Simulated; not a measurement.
# Mg2Sb2PrP, PBE: a self-consistent calculation at fixed positions

Program: an electronic-structure code (development build), plane waves with its own PAW datasets. The cell is a crystal's, with a point defect. It was generated, and needn't be a real material.

## Input

Lengths are in Å, energies in eV and positions fractional. Keys for the starting density, mixing and convergence are left out.

```yaml
crystal:
  lattice:
    - [4.787987, -0.136551, 0.101324]
    - [-2.51225, 4.416469, -0.076652]
    - [0.168802, -0.049997, 8.175662]
  atoms:
    - { symbol: Mg, position: [0.294159, 0.692174, 0.634272] }
    - { symbol: Mg, position: [0.746203, 0.414305, 0.379305] }
    - { symbol: Sb, position: [0.353199, 0.642708, 0.292804] }
    - { symbol: Sb, position: [0.595232, 0.320108, 0.744552] }
    - { symbol: Pr, position: [0.022705, 0.021139, 0.002371] }
    - { symbol: P, position: [0.94053, 0.951807, 0.572607] }
kpoints:
  mp_grid: { grid: [5, 4, 3], shift: [0.0, 0.5, 0.0] }
magnetization:
  spin_polarized: false
scf:
  occupations: { method: fermi_dirac }
  lower_state_search: "off"
hamiltonian:
  pseudopotentials: { kind: paw }
  xc: pbe
basis:
  ecutwfc: 420
```

## Result

- Free energy: -24507.2603 eV per cell, -4084.5434 eV per atom (its zero depends on the PAW datasets)
- Energy extrapolated to zero smearing: -24506.9471 eV per cell
- Valence electrons: 68
- k-points at the start of the run: 30
- Spin: not polarised

Electrons near each atom are the smooth valence density's integral over a sphere (radii in Å: Mg 1.40, Sb 1.40, Pr 1.40, P 1.39). The spheres may overlap, only waves up to 11 Å⁻¹ are summed, and the values aren't ionic charges.

| Atom | Electrons |
|---|---|
| Mg 1 | 8.98 |
| Mg 2 | 8.94 |
| Sb 3 | 13.20 |
| Sb 4 | 13.13 |
| Pr 5 | 10.31 |
| P 6 | 4.22 |

Long-wave Fourier components of the smooth valence density, as its integral over the cell times exp(-iG·r), in electrons:

| h k l | d, Å | Re | Im |
|---|---|---|---|
| 0 0 1 | 8.170 | -9.81 | 2.81 |
| 0 1 0 | 4.343 | -10.7 | 1.95 |
| 1 -1 0 | 4.289 | -3.79 | -2.22 |
| 1 0 0 | 4.093 | -7.64 | -2.43 |
| 0 0 2 | 4.085 | -11.4 | 2.47 |
| 1 -1 1 | 3.865 | 25.0 | -0.86 |
| 0 1 -1 | 3.851 | 4.57 | -11.1 |
| 0 1 1 | 3.818 | 22.6 | -0.07 |
| 1 -1 -1 | 3.733 | 0.53 | -0.66 |
| 1 0 1 | 3.705 | 4.89 | -3.55 |
| 1 0 -1 | 3.615 | 11.5 | 2.47 |
| 1 -1 2 | 3.022 | 16.0 | 0.13 |
| 0 1 -2 | 2.991 | 8.51 | 8.31 |
| 0 1 2 | 2.960 | 21.2 | -6.87 |

This state isn't known to be the ground state.
